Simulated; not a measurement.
# Cu10Ga10S20, PBE: a self-consistent calculation at fixed positions

Program: an electronic-structure code (development build), plane waves with its own PAW datasets. The cell is a slab in vacuum. It was generated, and needn't be a real material.

## Input

Lengths are in Å, energies in eV and positions fractional. Keys for the starting density, mixing and convergence are left out.

```yaml
crystal:
  lattice:
    - [5.413437, 0.0, 0.0]
    - [0.022273, 5.465941, 0.0]
    - [0.0, 0.0, 37.503734]
  atoms:
    - { symbol: Cu, position: [0.523437, 0.454313, 0.121002] }
    - { symbol: Cu, position: [0.072004, 0.988274, 0.262632] }
    - { symbol: Cu, position: [0.627928, 0.440396, 0.404285] }
    - { symbol: Cu, position: [0.025385, 0.988185, 0.552052] }
    - { symbol: Cu, position: [0.565709, 0.443341, 0.68755] }
    - { symbol: Cu, position: [0.056771, 0.407667, 0.058207] }
    - { symbol: Cu, position: [0.562309, 0.973677, 0.197916] }
    - { symbol: Cu, position: [0.049529, 0.467296, 0.337628] }
    - { symbol: Cu, position: [0.561316, 0.930491, 0.487091] }
    - { symbol: Cu, position: [0.069678, 0.472728, 0.615565] }
    - { symbol: Ga, position: [0.051765, 0.971096, 0.11993] }
    - { symbol: Ga, position: [0.558934, 0.417443, 0.270086] }
    - { symbol: Ga, position: [0.066885, 0.937403, 0.403833] }
    - { symbol: Ga, position: [0.543187, 0.453415, 0.547361] }
    - { symbol: Ga, position: [0.079448, 0.933952, 0.698576] }
    - { symbol: Ga, position: [0.465103, 0.963487, 0.052621] }
    - { symbol: Ga, position: [0.060973, 0.419263, 0.194124] }
    - { symbol: Ga, position: [0.540993, 0.978041, 0.350709] }
    - { symbol: Ga, position: [0.089922, 0.434122, 0.480238] }
    - { symbol: Ga, position: [0.565405, 0.946239, 0.627121] }
    - { symbol: S, position: [0.828521, 0.717191, 0.093444] }
    - { symbol: S, position: [0.312094, 0.205411, 0.232789] }
    - { symbol: S, position: [0.793828, 0.686705, 0.368618] }
    - { symbol: S, position: [0.299044, 0.204604, 0.523671] }
    - { symbol: S, position: [0.840326, 0.722835, 0.654158] }
    - { symbol: S, position: [0.799474, 0.178658, 0.012825] }
    - { symbol: S, position: [0.284558, 0.647165, 0.162696] }
    - { symbol: S, position: [0.743005, 0.15625, 0.300582] }
    - { symbol: S, position: [0.267494, 0.698453, 0.453981] }
    - { symbol: S, position: [0.801017, 0.180932, 0.591261] }
    - { symbol: S, position: [0.307047, 0.167998, 0.087614] }
    - { symbol: S, position: [0.760182, 0.666884, 0.233578] }
    - { symbol: S, position: [0.301497, 0.180472, 0.370207] }
    - { symbol: S, position: [0.79416, 0.688765, 0.519722] }
    - { symbol: S, position: [0.339022, 0.133827, 0.6544] }
    - { symbol: S, position: [0.320172, 0.640773, 0.0216] }
    - { symbol: S, position: [0.816787, 0.181385, 0.156902] }
    - { symbol: S, position: [0.339424, 0.676927, 0.300354] }
    - { symbol: S, position: [0.865537, 0.209393, 0.448938] }
    - { symbol: S, position: [0.311806, 0.661979, 0.593069] }
kpoints:
  mp_grid: { grid: [4, 4, 1], shift: [0.5, 0.0, 0.0] }
magnetization:
  spin_polarized: false
scf:
  occupations: { method: cold, width: 0.0267 }
  lower_state_search: "off"
hamiltonian:
  pseudopotentials: { kind: paw }
  xc: pbe
basis:
  ecutwfc: 420
```

## Result

- Free energy: -122127.9991 eV per cell, -3053.2000 eV per atom (its zero depends on the PAW datasets)
- Energy extrapolated to zero smearing: -122127.9987 eV per cell
- Valence electrons: 440
- k-points at the start of the run: 8
- Spin: not polarised

Electrons near each atom are the smooth valence density's integral over a sphere (radii in Å: Cu 1.40, Ga 1.40, S 1.32). The spheres may overlap, only waves up to 11 Å⁻¹ are summed, and the values aren't ionic charges.

| Atom | Electrons |
|---|---|
| Cu 1 | 18.50 |
| Cu 2 | 18.55 |
| Cu 3 | 18.52 |
| Cu 4 | 18.72 |
| Cu 5 | 18.10 |
| Cu 6 | 18.54 |
| Cu 7 | 18.50 |
| Cu 8 | 18.53 |
| Cu 9 | 18.52 |
| Cu 10 | 19.11 |
| Ga 11 | 12.57 |
| Ga 12 | 12.76 |
| Ga 13 | 12.02 |
| Ga 14 | 12.44 |
| Ga 15 | 11.78 |
| Ga 16 | 12.44 |
| Ga 17 | 12.31 |
| Ga 18 | 12.79 |
| Ga 19 | 12.69 |
| Ga 20 | 12.91 |
| S 21 | 5.45 |
| S 22 | 5.64 |
| S 23 | 5.65 |
| S 24 | 5.61 |
| S 25 | 5.48 |
| S 26 | 4.96 |
| S 27 | 5.47 |
| S 28 | 5.51 |
| S 29 | 5.56 |
| S 30 | 5.49 |
| S 31 | 5.95 |
| S 32 | 5.37 |
| S 33 | 5.84 |
| S 34 | 5.53 |
| S 35 | 5.72 |
| S 36 | 5.14 |
| S 37 | 5.45 |
| S 38 | 5.39 |
| S 39 | 5.46 |
| S 40 | 5.81 |

Long-wave Fourier components of the smooth valence density, as its integral over the cell times exp(-iG·r), in electrons:

| h k l | d, Å | Re | Im |
|---|---|---|---|
| 0 0 1 | 37.504 | -102 | -116 |
| 0 0 2 | 18.752 | 15.1 | -97.9 |
| 0 0 3 | 12.501 | 23.3 | -11.0 |
| 0 0 4 | 9.376 | -27.5 | -15.9 |
| 0 0 5 | 7.501 | -18.5 | -29.1 |
| 0 0 6 | 6.251 | 4.57 | -32.9 |
| 0 1 0 | 5.466 | -6.00 | -20.2 |
| 1 0 0 | 5.413 | 0.01 | -5.91 |
| 0 1 1 | 5.409 | -15.6 | -11.8 |
| 0 1 -1 | 5.409 | 11.6 | -3.62 |
| 1 0 1 | 5.358 | -5.72 | -11.3 |
| 1 0 -1 | 5.358 | -1.74 | -12.6 |
| 0 0 7 | 5.358 | -23.8 | 18.2 |
| 0 1 2 | 5.248 | -8.87 | 2.27 |

This state isn't known to be the ground state.
